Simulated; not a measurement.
# Cu4NiGe2S7, r2SCAN: a self-consistent calculation at fixed positions

Program: an electronic-structure code (development build), plane waves with its own PAW datasets. The cell is a known structure type with other elements put in, at an estimated volume. It was generated, and needn't be a real material.

## Input

Lengths are in Å, energies in eV and positions fractional. Keys for the starting density, mixing and convergence are left out.

```yaml
crystal:
  lattice:
    - [0.0, 5.329634, 0.0]
    - [5.793582, -2.664817, 0.0]
    - [1.241736, 0.0, -8.095888]
  atoms:
    - { symbol: Cu, position: [0.716, 0.42, 0.8605] }
    - { symbol: Cu, position: [0.296, 0.58, 0.1395] }
    - { symbol: Ni, position: [0.0, 0.0, 0.0] }
    - { symbol: Cu, position: [0.1599, 0.2818, 0.564] }
    - { symbol: Cu, position: [0.8781, 0.7182, 0.436] }
    - { symbol: Ge, position: [0.4205, 0.851, 0.7157] }
    - { symbol: Ge, position: [0.5695, 0.149, 0.2843] }
    - { symbol: S, position: [0.0621, 0.5722, 0.6503] }
    - { symbol: S, position: [0.4899, 0.4278, 0.3497] }
    - { symbol: S, position: [0.3257, 0.1254, 0.7826] }
    - { symbol: S, position: [0.2003, 0.8746, 0.2174] }
    - { symbol: S, position: [0.605, 0.724, 0.9107] }
    - { symbol: S, position: [0.881, 0.276, 0.0893] }
    - { symbol: S, position: [0.721, 0.0, 0.5] }
kpoints:
  mp_grid: { grid: [4, 3, 3], shift: [0.5, 0.0, 0.0] }
magnetization:
  spin_polarized: false
scf:
  occupations: { method: fermi_dirac }
  lower_state_search: "off"
hamiltonian:
  pseudopotentials: { kind: paw }
  xc: r2scan
basis:
  ecutwfc: 500
```

## Result

- Free energy: -47321.6324 eV per cell, -3380.1166 eV per atom (its zero depends on the PAW datasets)
- Energy extrapolated to zero smearing: -47321.5122 eV per cell
- Valence electrons: 164
- k-points at the start of the run: 18
- Spin: not polarised

Electrons near each atom are the smooth valence density's integral over a sphere (radii in Å: Cu 1.40, Ni 1.38, Ge 1.40, S 1.32). The spheres may overlap, only waves up to 11 Å⁻¹ are summed, and the values aren't ionic charges.

| Atom | Electrons |
|---|---|
| Cu 1 | 18.71 |
| Cu 2 | 18.71 |
| Ni 3 | 17.67 |
| Cu 4 | 18.71 |
| Cu 5 | 18.71 |
| Ge 6 | 13.73 |
| Ge 7 | 13.73 |
| S 8 | 5.61 |
| S 9 | 5.61 |
| S 10 | 5.58 |
| S 11 | 5.58 |
| S 12 | 5.60 |
| S 13 | 5.60 |
| S 14 | 5.60 |

Long-wave Fourier components of the smooth valence density, as its integral over the cell times exp(-iG·r), in electrons:

| h k l | d, Å | Re | Im |
|---|---|---|---|
| 0 0 1 | 8.096 | 1.07 | 0.00 |
| 0 1 0 | 5.727 | -5.23 | 0.00 |
| 0 1 1 | 5.050 | 6.00 | 0.00 |
| 1 0 0 | 4.832 | 5.95 | -3.01 |
| 1 -1 0 | 4.832 | 5.95 | -3.01 |
| 0 1 -1 | 4.373 | -5.07 | 0.00 |
| 1 0 1 | 4.271 | -7.76 | 2.72 |
| 1 -1 -1 | 4.271 | -7.76 | 2.72 |
| 0 0 2 | 4.048 | 9.56 | 0.00 |
| 1 0 -1 | 4.037 | -0.17 | 2.58 |
| 1 -1 1 | 4.037 | -0.17 | 2.58 |
| 0 1 2 | 3.571 | 2.92 | 0.00 |
| 1 0 2 | 3.206 | -5.36 | 1.44 |
| 1 -1 -2 | 3.206 | -5.37 | 1.44 |

This state isn't known to be the ground state.
